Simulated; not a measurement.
# Bi2Au4, r2SCAN: a self-consistent calculation at fixed positions

Program: an electronic-structure code (development build), plane waves with its own PAW datasets. The cell is strained, with displaced atoms. It was generated, and needn't be a real material.

## Input

Lengths are in Å, energies in eV and positions fractional. Keys for the starting density, mixing and convergence are left out.

```yaml
crystal:
  lattice:
    - [-0.052241, 3.938941, 4.011539]
    - [4.05973, -0.028532, 3.98783]
    - [4.024741, 3.880243, 0.006456]
  atoms:
    - { symbol: Bi, position: [0.996796, 0.013818, 0.034365] }
    - { symbol: Bi, position: [0.263563, 0.232548, 0.338248] }
    - { symbol: Au, position: [0.582289, 0.646498, 0.650576] }
    - { symbol: Au, position: [0.076201, 0.591928, 0.650042] }
    - { symbol: Au, position: [0.671067, 0.595637, 0.105486] }
    - { symbol: Au, position: [0.684662, 0.100494, 0.576402] }
kpoints:
  mp_grid: { grid: [4, 4, 4], shift: [0.5, 0.0, 0.0] }
magnetization:
  spin_polarized: false
scf:
  occupations: { method: fermi_dirac }
  lower_state_search: "off"
hamiltonian:
  pseudopotentials: { kind: paw }
  xc: r2scan
basis:
  ecutwfc: 500
```

## Result

- Free energy: -77474.5428 eV per cell, -12912.4238 eV per atom (its zero depends on the PAW datasets)
- Energy extrapolated to zero smearing: -77474.5044 eV per cell
- Valence electrons: 106
- k-points at the start of the run: 32
- Spin: not polarised

Electrons near each atom are the smooth valence density's integral over a sphere (radii in Å: Bi 1.40, Au 1.40). The spheres may overlap, only waves up to 11 Å⁻¹ are summed, and the values aren't ionic charges.

| Atom | Electrons |
|---|---|
| Bi 1 | 12.77 |
| Bi 2 | 12.80 |
| Au 3 | 17.94 |
| Au 4 | 18.08 |
| Au 5 | 18.01 |
| Au 6 | 18.01 |

Long-wave Fourier components of the smooth valence density, as its integral over the cell times exp(-iG·r), in electrons:

| h k l | d, Å | Re | Im |
|---|---|---|---|
| 1 0 0 | 4.665 | -3.03 | 17.3 |
| 0 1 0 | 4.628 | -10.2 | 8.25 |
| 1 1 1 | 4.585 | 0.39 | -19.6 |
| 0 0 1 | 4.574 | -14.4 | 10.7 |
| 0 1 1 | 4.068 | -13.7 | -0.19 |
| 1 1 0 | 3.996 | -3.53 | -2.93 |
| 1 0 1 | 3.923 | 2.58 | 3.77 |
| 1 0 -1 | 2.857 | 12.4 | 2.18 |
| 1 -1 0 | 2.855 | 14.1 | 3.21 |
| 1 2 1 | 2.845 | 12.1 | 1.77 |
| 2 1 1 | 2.810 | 14.8 | -21.7 |
| 1 1 2 | 2.793 | 8.95 | -2.92 |
| 0 1 -1 | 2.789 | 12.3 | 10.5 |
| 1 -1 -1 | 2.460 | 25.3 | 7.90 |

This state isn't known to be the ground state.
